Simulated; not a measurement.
# CuN2Cr, a composed functional: a self-consistent calculation at fixed positions

Program: an electronic-structure code (development build), plane waves with its own PAW datasets. The cell is a known structure type with other elements put in, at an estimated volume. It was generated, and needn't be a real material.

## Input

Lengths are in Å, energies in eV and positions fractional. Keys for the starting density, mixing and convergence are left out.

```yaml
crystal:
  lattice:
    - [2.99218353, 0.0, 0.0]
    - [-1.49609177, 2.59130735, 0.0]
    - [0.0, -1.72753492, 5.73600825]
  atoms:
    - { symbol: Cu, position: [0.0, 0.0, 0.0], spin: 1.0 }
    - { symbol: "N", position: [0.10792, 0.21584, 0.32376] }
    - { symbol: "N", position: [0.89208, 0.78416, 0.67624] }
    - { symbol: Cr, position: [0.5, 0.0, 0.5], spin: 3.0 }
kpoints:
  mp_grid: { grid: [7, 7, 3], shift: [0, 0, 0] }
magnetization:
  spin_polarized: true
scf:
  occupations: { method: gaussian, width: 0.0139 }
hamiltonian:
  pseudopotentials: { kind: paw }
  xc:
    exchange: pbe
    correlation: pbe
    exx: { coeff: 0.363, omega: 0.266 }
basis:
  ecutwfc: 420
```

## Result

- Free energy: -10766.2639 eV per cell, -2691.5660 eV per atom (its zero depends on the PAW datasets)
- Energy extrapolated to zero smearing: -10766.2638 eV per cell
- Valence electrons: 43
- k-points at the start of the run: 44
- Spin: collinear
- Total spin moment of the cell: about 1.0 μB

Electrons near each atom are the smooth valence density's integral over a sphere (radii in Å: Cu 1.40, N 1.02, Cr 1.40). The spheres may overlap, only waves up to 11 Å⁻¹ are summed, and the values aren't ionic charges. The spin moments are the program's own, from other spheres that don't overlap.

| Atom | Electrons | Spin moment, μB |
|---|---|---|
| Cu 1 | 18.89 | -0.46 |
| N 2 | 4.96 | -0.47 |
| N 3 | 4.96 | -0.47 |
| Cr 4 | 14.20 | 2.14 |

Long-wave Fourier components of the smooth valence density, as its integral over the cell times exp(-iG·r), in electrons:

| h k l | d, Å | Re | Im |
|---|---|---|---|
| 0 0 1 | 5.736 | 1.11 | 0.00 |
| 0 0 2 | 2.868 | 19.1 | 0.00 |
| 1 0 0 | 2.562 | 9.77 | 0.00 |
| 1 -1 0 | 2.562 | 9.77 | 0.00 |
| 0 1 -1 | 2.562 | 9.76 | 0.00 |
| 1 0 -1 | 2.481 | 22.5 | 0.00 |
| 1 -1 1 | 2.481 | 22.5 | 0.00 |
| 0 1 0 | 2.481 | 22.4 | 0.00 |
| 1 0 1 | 2.220 | 15.2 | 0.00 |
| 0 1 -2 | 2.220 | 15.2 | 0.00 |
| 1 -1 -1 | 2.220 | 15.2 | 0.00 |
| 1 0 -2 | 2.070 | 0.69 | 0.00 |
| 0 1 1 | 2.070 | 0.81 | 0.00 |
| 1 -1 2 | 2.070 | 0.69 | 0.00 |

This state isn't known to be the ground state.
